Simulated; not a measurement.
# HSnGaCaAg2Cd4Au2, r2SCAN: a self-consistent calculation at fixed positions

Program: an electronic-structure code (development build), plane waves with its own PAW datasets. The cell is a stack of two films. It was generated, and needn't be a real material.

## Input

Lengths are in Å, energies in eV and positions fractional. Keys for the starting density, mixing and convergence are left out.

```yaml
crystal:
  lattice:
    - [4.593943, -0.021463, -0.008758]
    - [2.278382, 3.966318, -0.031161]
    - [-0.025767, -0.090992, 13.352198]
  atoms:
    - { symbol: H, position: [0.170685, 0.348308, 0.25733] }
    - { symbol: Sn, position: [0.842811, 0.026192, 0.07802] }
    - { symbol: Ga, position: [0.158866, 0.352361, 0.136031] }
    - { symbol: Ca, position: [0.505676, 0.708825, 0.265369] }
    - { symbol: Ag, position: [0.766874, 0.828267, 0.56668] }
    - { symbol: Ag, position: [0.101602, 0.151468, 0.876702] }
    - { symbol: Cd, position: [0.124425, 0.163934, 0.646479] }
    - { symbol: Cd, position: [0.449427, 0.482806, 0.944618] }
    - { symbol: Cd, position: [0.434221, 0.47962, 0.491081] }
    - { symbol: Cd, position: [0.770815, 0.81944, 0.797498] }
    - { symbol: Au, position: [0.106871, 0.149107, 0.408997] }
    - { symbol: Au, position: [0.443945, 0.502949, 0.717708] }
kpoints:
  mp_grid: { grid: [5, 5, 2], shift: [0.5, 0.5, 0.5] }
magnetization:
  spin_polarized: false
scf:
  occupations: { method: gaussian, width: 0.016 }
  lower_state_search: "off"
hamiltonian:
  pseudopotentials: { kind: paw }
  xc: r2scan
basis:
  ecutwfc: 500
```

## Result

- Free energy: -86275.0898 eV per cell, -7189.5908 eV per atom (its zero depends on the PAW datasets)
- Energy extrapolated to zero smearing: -86275.0894 eV per cell
- Valence electrons: 194
- k-points at the start of the run: 25
- Spin: not polarised

Electrons near each atom are the smooth valence density's integral over a sphere (radii in Å: H 0.66, Sn 1.40, Ga 1.40, Ca 1.40, Ag 1.40, Cd 1.40, Au 1.40). The spheres may overlap, only waves up to 11 Å⁻¹ are summed, and the values aren't ionic charges.

| Atom | Electrons |
|---|---|
| H 1 | 0.66 |
| Sn 2 | 12.33 |
| Ga 3 | 12.19 |
| Ca 4 | 8.42 |
| Ag 5 | 18.07 |
| Ag 6 | 18.12 |
| Cd 7 | 18.80 |
| Cd 8 | 18.81 |
| Cd 9 | 18.78 |
| Cd 10 | 18.78 |
| Au 11 | 17.85 |
| Au 12 | 17.91 |

Long-wave Fourier components of the smooth valence density, as its integral over the cell times exp(-iG·r), in electrons:

| h k l | d, Å | Re | Im |
|---|---|---|---|
| 0 0 1 | 13.351 | -10.9 | 42.0 |
| 0 0 2 | 6.676 | 11.5 | -0.51 |
| 0 0 3 | 4.450 | -15.9 | -2.72 |
| 1 0 0 | 3.994 | -0.04 | -15.5 |
| 0 1 0 | 3.977 | -5.10 | -17.2 |
| 1 1 0 | 3.962 | 8.29 | -6.83 |
| 1 0 1 | 3.830 | -3.86 | -0.95 |
| 0 1 -1 | 3.825 | 5.12 | -6.60 |
| 1 0 -1 | 3.823 | 11.3 | 7.22 |
| 1 1 -1 | 3.809 | 11.4 | 9.15 |
| 0 1 1 | 3.797 | -8.64 | -4.81 |
| 1 1 1 | 3.788 | 0.72 | 10.5 |
| 0 1 -2 | 3.437 | -6.72 | -11.0 |
| 1 0 2 | 3.433 | 3.94 | -8.63 |

This state isn't known to be the ground state.
